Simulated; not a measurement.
# Na2Bi2, r2SCAN: a self-consistent calculation at fixed positions

Program: an electronic-structure code (development build), plane waves with its own PAW datasets. The cell is a known structure type with other elements put in, at an estimated volume. It was generated, and needn't be a real material.

## Input

Lengths are in Å, energies in eV and positions fractional. Keys for the starting density, mixing and convergence are left out.

```yaml
crystal:
  lattice:
    - [0.0, 3.830292, 3.830292]
    - [3.830292, 0.0, 3.830292]
    - [3.830292, 3.830292, 0.0]
  atoms:
    - { symbol: Na, position: [0.125, 0.125, 0.125] }
    - { symbol: Na, position: [0.875, 0.875, 0.875] }
    - { symbol: Bi, position: [0.375, 0.375, 0.375] }
    - { symbol: Bi, position: [0.625, 0.625, 0.625] }
kpoints:
  mp_grid: { grid: [4, 4, 4], shift: [0.0, 0.0, 0.0] }
magnetization:
  spin_polarized: false
scf:
  occupations: { method: fermi_dirac }
  lower_state_search: "off"
hamiltonian:
  pseudopotentials: { kind: paw }
  xc: r2scan
basis:
  ecutwfc: 500
```

## Result

- Free energy: -27800.1232 eV per cell, -6950.0308 eV per atom (its zero depends on the PAW datasets)
- Energy extrapolated to zero smearing: -27800.0830 eV per cell
- Valence electrons: 48
- k-points at the start of the run: 8
- Spin: not polarised

Electrons near each atom are the smooth valence density's integral over a sphere (radii in Å: Na 1.40, Bi 1.40). The spheres may overlap, only waves up to 11 Å⁻¹ are summed, and the values aren't ionic charges.

| Atom | Electrons |
|---|---|
| Na 1 | 8.24 |
| Na 2 | 8.24 |
| Bi 3 | 12.85 |
| Bi 4 | 12.85 |

Long-wave Fourier components of the smooth valence density, as the integral over the cell of the density times exp(-iG·r), in electrons:

| h k l | d, Å | Re | Im |
|---|---|---|---|
| 0 0 1 | 4.423 | -4.79 | 0.00 |
| 0 1 0 | 4.423 | -4.79 | 0.00 |
| 1 0 0 | 4.423 | -4.79 | 0.00 |
| 1 1 1 | 4.423 | 4.79 | 0.00 |
| 0 1 -1 | 2.708 | 26.6 | 0.00 |
| 1 0 -1 | 2.708 | 26.6 | 0.00 |
| 1 1 2 | 2.708 | -26.6 | 0.00 |
| 1 2 1 | 2.708 | -26.6 | 0.00 |
| 1 -1 0 | 2.708 | 26.6 | 0.00 |
| 2 1 1 | 2.708 | -26.6 | 0.00 |
| 0 1 2 | 2.310 | -0.44 | 0.00 |
| 0 2 1 | 2.310 | -0.44 | 0.00 |
| 1 0 2 | 2.310 | -0.44 | 0.00 |
| 1 1 -1 | 2.310 | 0.44 | 0.00 |

This state isn't known to be the ground state.
